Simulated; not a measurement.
# Ba2Zn2S2O2, a composed functional: a self-consistent calculation at fixed positions

Program: an electronic-structure code (development build), plane waves with its own PAW datasets. The cell is a crystal's, with a point defect. It was generated, and needn't be a real material. It carries a charge of +1 e.

## Input

Lengths are in Å, energies in eV and positions fractional. Keys for the starting density, mixing and convergence are left out.

```yaml
crystal:
  lattice:
    - [3.854745, -0.016031, -0.014447]
    - [1.953378, -6.25435, -0.063265]
    - [0.022308, -0.053342, -6.037935]
  atoms:
    - { symbol: Ba, position: [0.39158, 0.216581, 0.748713] }
    - { symbol: Ba, position: [0.592567, 0.791466, 0.247263] }
    - { symbol: Zn, position: [0.096431, 0.806045, 0.742592] }
    - { symbol: S, position: [0.894454, 0.193408, 0.252308] }
    - { symbol: S, position: [0.694744, 0.612326, 0.754539] }
    - { symbol: Zn, position: [0.319844, 0.378827, 0.230837] }
    - { symbol: O, position: [0.005749, 0.997307, 0.003125] }
    - { symbol: O, position: [0.999016, 0.993655, 0.498213] }
kpoints:
  mp_grid: { grid: [5, 3, 3], shift: [0.5, 0.5, 0.5] }
magnetization:
  spin_polarized: false
scf:
  occupations: { method: fermi_dirac, width: 0.0227 }
  lower_state_search: "off"
hamiltonian:
  pseudopotentials: { kind: paw }
  xc:
    exchange: { pbe: { weight: 1.0, kappa: 1.158, mu: 0.2666 } }
    correlation: { pbe: { weight: 1.0, beta: 0.0539 } }
total_charge: 1
basis:
  ecutwfc: 420
```

## Result

- Free energy: -21703.3714 eV per cell, -2712.9214 eV per atom (its zero depends on the PAW datasets)
- Energy extrapolated to zero smearing: -21703.3645 eV per cell
- Valence electrons: 67
- k-points at the start of the run: 23
- Spin: not polarised

Electrons near each atom are the smooth valence density's integral over a sphere (radii in Å: Ba 1.40, Zn 1.40, S 1.32, O 0.95). The spheres may overlap, only waves up to 11 Å⁻¹ are summed, and the values aren't ionic charges.

| Atom | Electrons |
|---|---|
| Ba 1 | 7.39 |
| Ba 2 | 7.41 |
| Zn 3 | 11.87 |
| S 4 | 5.51 |
| S 5 | 5.42 |
| Zn 6 | 11.44 |
| O 7 | 5.64 |
| O 8 | 5.68 |

Long-wave Fourier components of the smooth valence density, as the integral over the cell of the density times exp(-iG·r), in electrons:

| h k l | d, Å | Re | Im |
|---|---|---|---|
| 0 1 0 | 6.245 | 8.47 | 1.67 |
| 0 0 1 | 6.037 | 0.96 | 0.02 |
| 0 1 1 | 4.380 | -12.4 | 4.48 |
| 0 1 -1 | 4.303 | 10.2 | -6.69 |
| 1 1 0 | 3.692 | 8.99 | 8.90 |
| 1 0 0 | 3.675 | 7.42 | -8.68 |
| 1 1 1 | 3.167 | -1.11 | 6.52 |
| 1 0 1 | 3.141 | -0.37 | 6.89 |
| 1 0 -1 | 3.136 | -1.33 | -8.52 |
| 1 1 -1 | 3.132 | -0.40 | -5.84 |
| 0 2 0 | 3.123 | -5.03 | 10.5 |
| 0 0 2 | 3.018 | -19.8 | -2.84 |
| 1 2 0 | 2.840 | 18.2 | 3.36 |
| 1 -1 0 | 2.817 | 17.8 | -4.17 |

This state isn't known to be the ground state.
